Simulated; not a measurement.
# F11Hf2VNa, r2SCAN: a self-consistent calculation at fixed positions

Program: an electronic-structure code (development build), plane waves with its own PAW datasets. The cell matches entry 1532199 of the Crystallography Open Database, at 1.016 times its volume per atom.

## Input

Lengths are in Å, energies in eV and positions fractional. Keys for the starting density, mixing and convergence are left out.

```yaml
crystal:
  lattice:
    - [4.577193, 3.39783, 0.0]
    - [4.577193, -3.39783, 0.0]
    - [3.42183, 0.0, -6.984821]
  atoms:
    - { symbol: F, position: [0.26589, 0.26589, 0.89111] }
    - { symbol: F, position: [0.73411, 0.73411, 0.10889] }
    - { symbol: Hf, position: [0.50282, 0.50282, 0.7662] }
    - { symbol: Hf, position: [0.49718, 0.49718, 0.2338] }
    - { symbol: V, position: [0.0, 0.0, 0.5] }
    - { symbol: F, position: [0.5, 0.5, 0.5] }
    - { symbol: F, position: [0.22143, 0.80249, 0.69197] }
    - { symbol: F, position: [0.19751, 0.77857, 0.30803] }
    - { symbol: F, position: [0.77857, 0.19751, 0.30803] }
    - { symbol: F, position: [0.80249, 0.22143, 0.69197] }
    - { symbol: F, position: [0.33117, 0.66883, 0.0] }
    - { symbol: F, position: [0.66883, 0.33117, 0.0] }
    - { symbol: Na, position: [0.0, 0.0, 0.0] }
    - { symbol: F, position: [0.25288, 0.25288, 0.35132] }
    - { symbol: F, position: [0.74712, 0.74712, 0.64868] }
kpoints:
  mp_grid: { grid: [4, 4, 3], shift: [0.5, 0.5, 0.5] }
magnetization:
  spin_polarized: false
scf:
  occupations: { method: fermi_dirac, width: 0.038 }
  lower_state_search: "off"
hamiltonian:
  pseudopotentials: { kind: paw }
  xc: r2scan
basis:
  ecutwfc: 500
```

## Result

- Free energy: -44800.6406 eV per cell, -2986.7094 eV per atom (its zero depends on the PAW datasets)
- Energy extrapolated to zero smearing: -44800.6018 eV per cell
- Valence electrons: 151
- k-points at the start of the run: 16
- Spin: not polarised

Electrons near each atom are the smooth valence density's integral over a sphere (radii in Å: F 0.96, Hf 1.40, V 1.40, Na 1.40). The spheres may overlap, only waves up to 11 Å⁻¹ are summed, and the values aren't ionic charges.

| Atom | Electrons |
|---|---|
| F 1 | 6.78 |
| F 2 | 6.78 |
| Hf 3 | 24.33 |
| Hf 4 | 24.33 |
| V 5 | 12.07 |
| F 6 | 6.81 |
| F 7 | 6.78 |
| F 8 | 6.78 |
| F 9 | 6.78 |
| F 10 | 6.78 |
| F 11 | 6.80 |
| F 12 | 6.80 |
| Na 13 | 8.37 |
| F 14 | 6.78 |
| F 15 | 6.78 |

Long-wave Fourier components of the smooth valence density, as its integral over the cell times exp(-iG·r), in electrons:

| h k l | d, Å | Re | Im |
|---|---|---|---|
| 0 0 1 | 6.985 | 1.02 | 0.00 |
| 0 1 0 | 5.238 | -33.1 | 0.00 |
| 1 0 0 | 5.238 | -33.1 | 0.00 |
| 0 1 1 | 4.902 | -12.7 | 0.00 |
| 1 0 1 | 4.902 | -12.7 | 0.00 |
| 1 1 1 | 4.516 | 0.58 | 0.00 |
| 1 1 0 | 4.110 | 76.0 | 0.00 |
| 0 1 -1 | 3.720 | -6.59 | 0.00 |
| 1 0 -1 | 3.720 | -6.59 | 0.00 |
| 1 1 2 | 3.538 | -24.2 | 0.00 |
| 0 0 2 | 3.492 | -21.7 | 0.00 |
| 1 -1 0 | 3.398 | 55.5 | 0.00 |
| 0 1 2 | 3.375 | 58.1 | 0.00 |
| 1 0 2 | 3.375 | 58.1 | 0.00 |

This state isn't known to be the ground state.
